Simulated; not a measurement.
# Ce6Ga8Cl2, PBE: a self-consistent calculation at fixed positions

Program: an electronic-structure code (development build), plane waves with its own PAW datasets. The cell is disordered. It was generated, and needn't be a real material.

## Input

Lengths are in Å, energies in eV and positions fractional. Keys for the starting density, mixing and convergence are left out.

```yaml
crystal:
  lattice:
    - [7.102514, 0.65054, 1.146209]
    - [-0.567297, 7.336908, -0.215793]
    - [-0.556659, 0.345537, 7.608054]
  atoms:
    - { symbol: Ce, position: [0.356982, 0.130095, 0.557168] }
    - { symbol: Ce, position: [0.527985, 0.637897, 0.583265] }
    - { symbol: Ce, position: [0.894196, 0.959302, 0.73723] }
    - { symbol: Ce, position: [0.808109, 0.278038, 0.399826] }
    - { symbol: Ce, position: [0.1321, 0.218143, 0.028544] }
    - { symbol: Ce, position: [0.870686, 0.837738, 0.22451] }
    - { symbol: Ga, position: [0.523142, 0.202874, 0.14311] }
    - { symbol: Ga, position: [0.658275, 0.301414, 0.790122] }
    - { symbol: Ga, position: [0.19633, 0.623869, 0.050516] }
    - { symbol: Ga, position: [0.545306, 0.902422, 0.985612] }
    - { symbol: Ga, position: [0.317717, 0.44888, 0.305181] }
    - { symbol: Ga, position: [0.979356, 0.612716, 0.539033] }
    - { symbol: Ga, position: [0.542267, 0.557558, 0.989843] }
    - { symbol: Ga, position: [0.349507, 0.810781, 0.273019] }
    - { symbol: Cl, position: [0.176878, 0.506572, 0.759333] }
    - { symbol: Cl, position: [0.277484, 0.849301, 0.825496] }
kpoints:
  mp_grid: { grid: [3, 3, 3], shift: [0.5, 0.0, 0.0] }
magnetization:
  spin_polarized: false
scf:
  occupations: { method: fermi_dirac }
  lower_state_search: "off"
hamiltonian:
  pseudopotentials: { kind: paw }
  xc: pbe
basis:
  ecutwfc: 420
```

## Result

- Free energy: -71878.6367 eV per cell, -4492.4148 eV per atom (its zero depends on the PAW datasets)
- Energy extrapolated to zero smearing: -71877.8475 eV per cell
- Valence electrons: 190
- k-points at the start of the run: 14
- Spin: not polarised

Electrons near each atom are the smooth valence density's integral over a sphere (radii in Å: Ce 1.40, Ga 1.40, Cl 1.28). The spheres may overlap, only waves up to 11 Å⁻¹ are summed, and the values aren't ionic charges.

| Atom | Electrons |
|---|---|
| Ce 1 | 9.33 |
| Ce 2 | 9.38 |
| Ce 3 | 9.38 |
| Ce 4 | 9.39 |
| Ce 5 | 9.37 |
| Ce 6 | 9.34 |
| Ga 7 | 12.06 |
| Ga 8 | 11.99 |
| Ga 9 | 12.32 |
| Ga 10 | 12.18 |
| Ga 11 | 12.12 |
| Ga 12 | 11.98 |
| Ga 13 | 12.07 |
| Ga 14 | 12.08 |
| Cl 15 | 6.33 |
| Cl 16 | 6.40 |

Long-wave Fourier components of the smooth valence density, as its integral over the cell times exp(-iG·r), in electrons:

| h k l | d, Å | Re | Im |
|---|---|---|---|
| 0 0 1 | 7.603 | 16.1 | -7.53 |
| 0 1 0 | 7.360 | -13.5 | 8.88 |
| 1 0 0 | 7.194 | -27.2 | -14.4 |
| 1 0 1 | 5.478 | -34.8 | 0.02 |
| 0 1 1 | 5.344 | 9.13 | 4.40 |
| 0 1 -1 | 5.234 | 4.69 | 1.54 |
| 1 1 0 | 5.164 | 13.0 | 18.7 |
| 1 -1 0 | 5.126 | -13.7 | 5.35 |
| 1 0 -1 | 5.005 | -4.24 | -14.1 |
| 1 1 1 | 4.439 | 16.1 | 5.83 |
| 1 -1 1 | 4.352 | 8.76 | 16.1 |
| 1 -1 -1 | 4.155 | -7.22 | 12.8 |
| 1 1 -1 | 4.122 | -1.71 | -2.98 |
| 0 0 2 | 3.802 | 4.96 | -7.98 |

This state isn't known to be the ground state.
